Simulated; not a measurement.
# Cl2N2H2, a composed functional: a self-consistent calculation at fixed positions

Program: an electronic-structure code (development build), plane waves with its own PAW datasets. The cell is a known structure type with other elements put in, then strained and with its atoms displaced. It was generated, and needn't be a real material.

## Input

Lengths are in Å, energies in eV and positions fractional. Keys for the starting density, mixing and convergence are left out.

```yaml
crystal:
  lattice:
    - [3.610353, 0.033298, 0.02659]
    - [0.027556, 2.920499, 0.018732]
    - [0.0527, 0.044864, 7.475028]
  atoms:
    - { symbol: Cl, position: [0.028641, 0.995521, 0.341608] }
    - { symbol: Cl, position: [0.557249, 0.537463, 0.657415] }
    - { symbol: "N", position: [0.946607, 0.968547, 0.922631] }
    - { symbol: "N", position: [0.52622, 0.616521, 0.030666] }
    - { symbol: H, position: [0.992912, 0.504175, 0.133021] }
    - { symbol: H, position: [0.44856, 0.045557, 0.902291] }
kpoints:
  mp_grid: { grid: [5, 6, 3], shift: [0.5, 0.0, 0.0] }
magnetization:
  spin_polarized: false
scf:
  occupations: { method: fermi_dirac }
  lower_state_search: "off"
hamiltonian:
  pseudopotentials: { kind: paw }
  xc: { exchange: rpbe, correlation: pbe }
basis:
  ecutwfc: 420
```

## Result

- Free energy: -2957.6901 eV per cell, -492.9484 eV per atom (its zero depends on the PAW datasets)
- Energy extrapolated to zero smearing: -2957.6120 eV per cell
- Valence electrons: 26
- k-points at the start of the run: 46
- Spin: not polarised

Electrons near each atom are the smooth valence density's integral over a sphere (radii in Å: Cl 1.28, N 1.02, H 0.66). The spheres may overlap, only waves up to 11 Å⁻¹ are summed, and the values aren't ionic charges.

| Atom | Electrons |
|---|---|
| Cl 1 | 5.97 |
| Cl 2 | 5.95 |
| N 3 | 4.16 |
| N 4 | 4.22 |
| H 5 | 0.38 |
| H 6 | 0.44 |

Long-wave Fourier components of the smooth valence density, as its integral over the cell times exp(-iG·r), in electrons:

| h k l | d, Å | Re | Im |
|---|---|---|---|
| 0 0 1 | 7.474 | 3.08 | 1.11 |
| 0 0 2 | 3.737 | 2.04 | 1.59 |
| 1 0 0 | 3.610 | 0.03 | 2.37 |
| 1 0 1 | 3.269 | -2.58 | -3.61 |
| 1 0 -1 | 3.232 | 1.36 | 5.61 |
| 0 1 0 | 2.920 | 0.82 | 3.41 |
| 0 1 1 | 2.731 | 0.08 | -0.81 |
| 0 1 -1 | 2.709 | 0.72 | 4.49 |
| 1 0 2 | 2.615 | -0.46 | 7.79 |
| 1 0 -2 | 2.578 | -2.20 | -6.29 |
| 0 0 3 | 2.491 | 6.99 | 1.37 |
| 0 1 2 | 2.315 | 0.50 | 8.53 |
| 1 1 0 | 2.291 | 6.61 | -2.17 |
| 0 1 -2 | 2.287 | -0.92 | -5.54 |

This state isn't known to be the ground state.
